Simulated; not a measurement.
# Se4Sr2Co2, PBE: a self-consistent calculation at fixed positions

Program: an electronic-structure code (development build), plane waves with its own PAW datasets. The cell is a known structure type with other elements put in, then strained and with its atoms displaced. It was generated, and needn't be a real material.

## Input

Lengths are in Å, energies in eV and positions fractional. Keys for the starting density, mixing and convergence are left out.

```yaml
crystal:
  lattice:
    - [4.254196, -0.004754, 0.010408]
    - [-0.004754, 4.26438, -0.000797]
    - [0.021598, -0.001653, 8.837428]
  atoms:
    - { symbol: Se, position: [0.746971, 0.257221, 0.002683] }
    - { symbol: Se, position: [0.256717, 0.744519, 0.998855] }
    - { symbol: Sr, position: [0.259724, 0.243075, 0.661152] }
    - { symbol: Sr, position: [0.749115, 0.759908, 0.338081] }
    - { symbol: Co, position: [0.242822, 0.247423, 0.07144] }
    - { symbol: Co, position: [0.752147, 0.749292, 0.926634] }
    - { symbol: Se, position: [0.249498, 0.251694, 0.322046] }
    - { symbol: Se, position: [0.751033, 0.748284, 0.686161] }
kpoints:
  mp_grid: { grid: [4, 4, 2], shift: [0.0, 0.0, 0.5] }
magnetization:
  spin_polarized: false
scf:
  occupations: { method: fermi_dirac }
  lower_state_search: "off"
hamiltonian:
  pseudopotentials: { kind: paw }
  xc: pbe
basis:
  ecutwfc: 420
```

## Result

- Free energy: -39222.7563 eV per cell, -4902.8445 eV per atom (its zero depends on the PAW datasets)
- Energy extrapolated to zero smearing: -39222.6760 eV per cell
- Valence electrons: 118
- k-points at the start of the run: 16
- Spin: not polarised

Electrons near each atom are the smooth valence density's integral over a sphere (radii in Å: Se 1.40, Sr 1.40, Co 1.39). The spheres may overlap, only waves up to 11 Å⁻¹ are summed, and the values aren't ionic charges.

| Atom | Electrons |
|---|---|
| Se 1 | 15.65 |
| Se 2 | 15.64 |
| Sr 3 | 8.10 |
| Sr 4 | 8.10 |
| Co 5 | 17.65 |
| Co 6 | 17.73 |
| Se 7 | 15.31 |
| Se 8 | 15.38 |

Long-wave Fourier components of the smooth valence density, as its integral over the cell times exp(-iG·r), in electrons:

| h k l | d, Å | Re | Im |
|---|---|---|---|
| 0 0 1 | 8.837 | 37.7 | 0.33 |
| 0 0 2 | 4.419 | 21.1 | 0.83 |
| 0 1 0 | 4.264 | -0.46 | -0.01 |
| 1 0 0 | 4.254 | -0.24 | 0.02 |
| 0 1 -1 | 3.841 | 24.4 | 0.77 |
| 1 0 1 | 3.841 | -24.7 | 0.12 |
| 0 1 1 | 3.840 | -26.5 | 0.33 |
| 1 0 -1 | 3.826 | 24.9 | 0.98 |
| 1 0 2 | 3.072 | -11.5 | -1.25 |
| 0 1 -2 | 3.069 | 11.6 | -1.02 |
| 0 1 2 | 3.068 | -13.3 | -1.27 |
| 1 0 -2 | 3.057 | 11.2 | -1.04 |
| 1 -1 0 | 3.015 | 34.8 | 0.07 |
| 1 1 0 | 3.008 | -34.7 | -0.67 |

This state isn't known to be the ground state.
